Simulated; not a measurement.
# Cl8Pd2Ag4, PBE: a self-consistent calculation at fixed positions

Program: an electronic-structure code (development build), plane waves with its own PAW datasets. The cell is strained, with displaced atoms. It was generated, and needn't be a real material.

## Input

Lengths are in Å, energies in eV and positions fractional. Keys for the starting density, mixing and convergence are left out.

```yaml
crystal:
  lattice:
    - [5.156675, 3.93136, -0.057782]
    - [5.190288, -3.973477, -0.006391]
    - [0.051387, 0.051563, -8.632714]
  atoms:
    - { symbol: Cl, position: [0.766315, 0.765369, 0.004564] }
    - { symbol: Cl, position: [0.723215, 0.731322, 0.495441] }
    - { symbol: Cl, position: [0.205945, 0.245063, 0.949597] }
    - { symbol: Cl, position: [0.274196, 0.272167, 0.49367] }
    - { symbol: Pd, position: [0.988408, 0.001721, 0.036924] }
    - { symbol: Pd, position: [0.520389, 0.540392, 0.489979] }
    - { symbol: Ag, position: [0.957525, 0.532137, 0.781362] }
    - { symbol: Ag, position: [0.514642, 0.979386, 0.258074] }
    - { symbol: Ag, position: [0.02678, 0.500053, 0.253612] }
    - { symbol: Ag, position: [0.489941, 0.012045, 0.756567] }
    - { symbol: Cl, position: [0.784319, 0.198921, 0.838169] }
    - { symbol: Cl, position: [0.687897, 0.342808, 0.308488] }
    - { symbol: Cl, position: [0.170426, 0.8379, 0.189496] }
    - { symbol: Cl, position: [0.298815, 0.669816, 0.703828] }
kpoints:
  mp_grid: { grid: [3, 3, 2], shift: [0.0, 0.0, 0.5] }
magnetization:
  spin_polarized: false
scf:
  occupations: { method: fermi_dirac }
  lower_state_search: "off"
hamiltonian:
  pseudopotentials: { kind: paw }
  xc: pbe
basis:
  ecutwfc: 420
```

## Result

- Free energy: -52947.0588 eV per cell, -3781.9328 eV per atom (its zero depends on the PAW datasets)
- Energy extrapolated to zero smearing: -52947.0551 eV per cell
- Valence electrons: 168
- k-points at the start of the run: 9
- Spin: not polarised

Electrons near each atom are the smooth valence density's integral over a sphere (radii in Å: Cl 1.28, Pd 1.40, Ag 1.40). The spheres may overlap, only waves up to 11 Å⁻¹ are summed, and the values aren't ionic charges.

| Atom | Electrons |
|---|---|
| Cl 1 | 6.20 |
| Cl 2 | 6.44 |
| Cl 3 | 6.19 |
| Cl 4 | 6.13 |
| Pd 5 | 17.78 |
| Pd 6 | 17.72 |
| Ag 7 | 17.87 |
| Ag 8 | 17.79 |
| Ag 9 | 17.81 |
| Ag 10 | 17.83 |
| Cl 11 | 6.24 |
| Cl 12 | 6.35 |
| Cl 13 | 6.74 |
| Cl 14 | 6.22 |

Long-wave Fourier components of the smooth valence density, as its integral over the cell times exp(-iG·r), in electrons:

| h k l | d, Å | Re | Im |
|---|---|---|---|
| 0 0 1 | 8.632 | 3.80 | -4.18 |
| 0 1 0 | 6.307 | -1.28 | 7.75 |
| 1 0 0 | 6.256 | -0.26 | 5.88 |
| 1 1 0 | 5.173 | -34.7 | -3.73 |
| 1 0 1 | 5.107 | 37.6 | -2.68 |
| 0 1 -1 | 5.098 | 30.4 | -1.37 |
| 0 1 1 | 5.086 | 34.4 | -6.57 |
| 1 0 -1 | 5.024 | 40.4 | 4.92 |
| 1 1 1 | 4.461 | 0.25 | 0.50 |
| 1 1 -1 | 4.413 | -0.97 | 11.1 |
| 0 0 2 | 4.316 | -27.8 | 9.85 |
| 1 -1 0 | 3.952 | -23.2 | -1.03 |
| 1 -1 1 | 3.611 | -1.66 | -4.55 |
| 1 0 2 | 3.582 | -8.94 | -1.35 |

This state isn't known to be the ground state.
